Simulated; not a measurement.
# Br8PdGa2Cl, PBE: a self-consistent calculation at fixed positions

Program: an electronic-structure code (development build), plane waves with its own PAW datasets. The cell is a crystal's, with a point defect. It was generated, and needn't be a real material.

## Input

Lengths are in Å, energies in eV and positions fractional. Keys for the starting density, mixing and convergence are left out.

```yaml
crystal:
  lattice:
    - [6.586877, 3.985809, 0.102755]
    - [6.660555, -4.101399, 0.147474]
    - [0.445887, 0.0347, -7.305103]
  atoms:
    - { symbol: Br, position: [0.325844, 0.885204, 0.83232] }
    - { symbol: Br, position: [0.125831, 0.684207, 0.140086] }
    - { symbol: Br, position: [0.706766, 0.119373, 0.135449] }
    - { symbol: Br, position: [0.917525, 0.306702, 0.889221] }
    - { symbol: Br, position: [0.375063, 0.401383, 0.709289] }
    - { symbol: Br, position: [0.594654, 0.624656, 0.355855] }
    - { symbol: Pd, position: [0.975156, 0.002883, 0.99418] }
    - { symbol: Br, position: [0.157307, 0.178483, 0.39637] }
    - { symbol: Br, position: [0.863634, 0.812214, 0.649546] }
    - { symbol: Ga, position: [0.191465, 0.198619, 0.649266] }
    - { symbol: Ga, position: [0.813683, 0.748721, 0.319193] }
    - { symbol: Cl, position: [0.729739, 0.232285, 0.459323] }
kpoints:
  mp_grid: { grid: [3, 3, 3], shift: [0.0, 0.5, 0.5] }
magnetization:
  spin_polarized: false
scf:
  occupations: { method: fermi_dirac }
  lower_state_search: "off"
hamiltonian:
  pseudopotentials: { kind: paw }
  xc: pbe
basis:
  ecutwfc: 420
```

## Result

- Free energy: -37885.7512 eV per cell, -3157.1459 eV per atom (its zero depends on the PAW datasets)
- Energy extrapolated to zero smearing: -37885.6724 eV per cell
- Valence electrons: 107
- k-points at the start of the run: 14
- Spin: not polarised

Electrons near each atom are the smooth valence density's integral over a sphere (radii in Å: Br 1.40, Pd 1.40, Ga 1.40, Cl 1.28). The spheres may overlap, only waves up to 11 Å⁻¹ are summed, and the values aren't ionic charges.

| Atom | Electrons |
|---|---|
| Br 1 | 6.04 |
| Br 2 | 6.06 |
| Br 3 | 6.40 |
| Br 4 | 6.16 |
| Br 5 | 5.97 |
| Br 6 | 6.03 |
| Pd 7 | 17.68 |
| Br 8 | 6.50 |
| Br 9 | 5.99 |
| Ga 10 | 12.51 |
| Ga 11 | 11.81 |
| Cl 12 | 6.11 |

Long-wave Fourier components of the smooth valence density, as its integral over the cell times exp(-iG·r), in electrons:

| h k l | d, Å | Re | Im |
|---|---|---|---|
| 0 0 1 | 7.312 | 0.00 | 0.31 |
| 0 1 0 | 6.957 | 20.8 | -5.15 |
| 1 0 0 | 6.845 | 27.1 | 6.33 |
| 1 1 0 | 6.618 | 5.81 | 0.21 |
| 1 0 1 | 5.075 | 36.4 | -0.42 |
| 0 1 1 | 5.074 | 31.8 | 7.89 |
| 1 1 1 | 5.013 | 34.3 | 5.08 |
| 0 1 -1 | 5.007 | -2.70 | 1.31 |
| 1 0 -1 | 4.922 | -7.58 | -0.25 |
| 1 1 -1 | 4.807 | 16.4 | 5.54 |
| 1 -1 0 | 4.043 | 30.5 | 1.28 |
| 1 2 0 | 3.903 | -2.06 | -7.41 |
| 2 1 0 | 3.844 | -9.97 | 7.67 |
| 0 0 2 | 3.656 | 1.00 | 2.63 |

This state isn't known to be the ground state.
